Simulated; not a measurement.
# PSiO4, LDA: a self-consistent calculation at fixed positions

Program: an electronic-structure code (development build), plane waves with its own PAW datasets. The cell is a known structure type with other elements put in, at an estimated volume. It was generated, and needn't be a real material.

## Input

Lengths are in Å, energies in eV and positions fractional. Keys for the starting density, mixing and convergence are left out.

```yaml
crystal:
  lattice:
    - [0.0, 4.548835, 0.0]
    - [4.548835, 0.0, 0.0]
    - [2.274417, 2.274417, -3.48618]
  atoms:
    - { symbol: P, position: [0.0, 0.0, 0.0] }
    - { symbol: Si, position: [0.75, 0.25, 0.5] }
    - { symbol: O, position: [0.391, 0.269, 0.738] }
    - { symbol: O, position: [0.731, 0.129, 0.262] }
    - { symbol: O, position: [0.871, 0.993, 0.738] }
    - { symbol: O, position: [0.007, 0.609, 0.262] }
kpoints:
  mp_grid: { grid: [5, 5, 5], shift: [0.0, 0.0, 0.0] }
magnetization:
  spin_polarized: false
scf:
  occupations: { method: tetrahedron }
  lower_state_search: "off"
hamiltonian:
  pseudopotentials: { kind: paw }
  xc: lda
basis:
  ecutwfc: 420
```

## Result

- Free energy: -3555.0603 eV per cell, -592.5101 eV per atom (its zero depends on the PAW datasets)
- Valence electrons: 33
- k-points at the start of the run: 21
- Spin: not polarised

Electrons near each atom are the smooth valence density's integral over a sphere (radii in Å: P 1.39, Si 1.40, O 0.95). The spheres may overlap, only waves up to 11 Å⁻¹ are summed, and the values aren't ionic charges.

| Atom | Electrons |
|---|---|
| P 1 | 8.20 |
| Si 2 | 9.66 |
| O 3 | 6.05 |
| O 4 | 6.05 |
| O 5 | 6.05 |
| O 6 | 6.05 |

Long-wave Fourier components of the smooth valence density, as its integral over the cell times exp(-iG·r), in electrons:

| h k l | d, Å | Re | Im |
|---|---|---|---|
| 0 1 0 | 3.810 | 6.25 | -6.81 |
| 0 1 1 | 3.810 | 6.25 | 6.81 |
| 1 0 0 | 3.810 | 6.25 | 6.81 |
| 1 0 1 | 3.810 | 6.25 | -6.81 |
| 0 0 1 | 3.486 | -0.84 | 0.00 |
| 1 1 1 | 3.216 | -0.16 | 0.00 |
| 1 -1 0 | 3.216 | -0.16 | 0.00 |
| 1 1 0 | 2.364 | 1.24 | 11.3 |
| 1 1 2 | 2.364 | 1.24 | -11.3 |
| 1 -1 1 | 2.364 | 1.24 | 11.3 |
| 1 -1 -1 | 2.364 | 1.24 | -11.3 |
| 0 2 1 | 2.274 | -7.15 | 0.00 |
| 2 0 1 | 2.274 | -7.15 | 0.00 |
| 0 1 -1 | 2.070 | -2.56 | -2.71 |

This state isn't known to be the ground state.
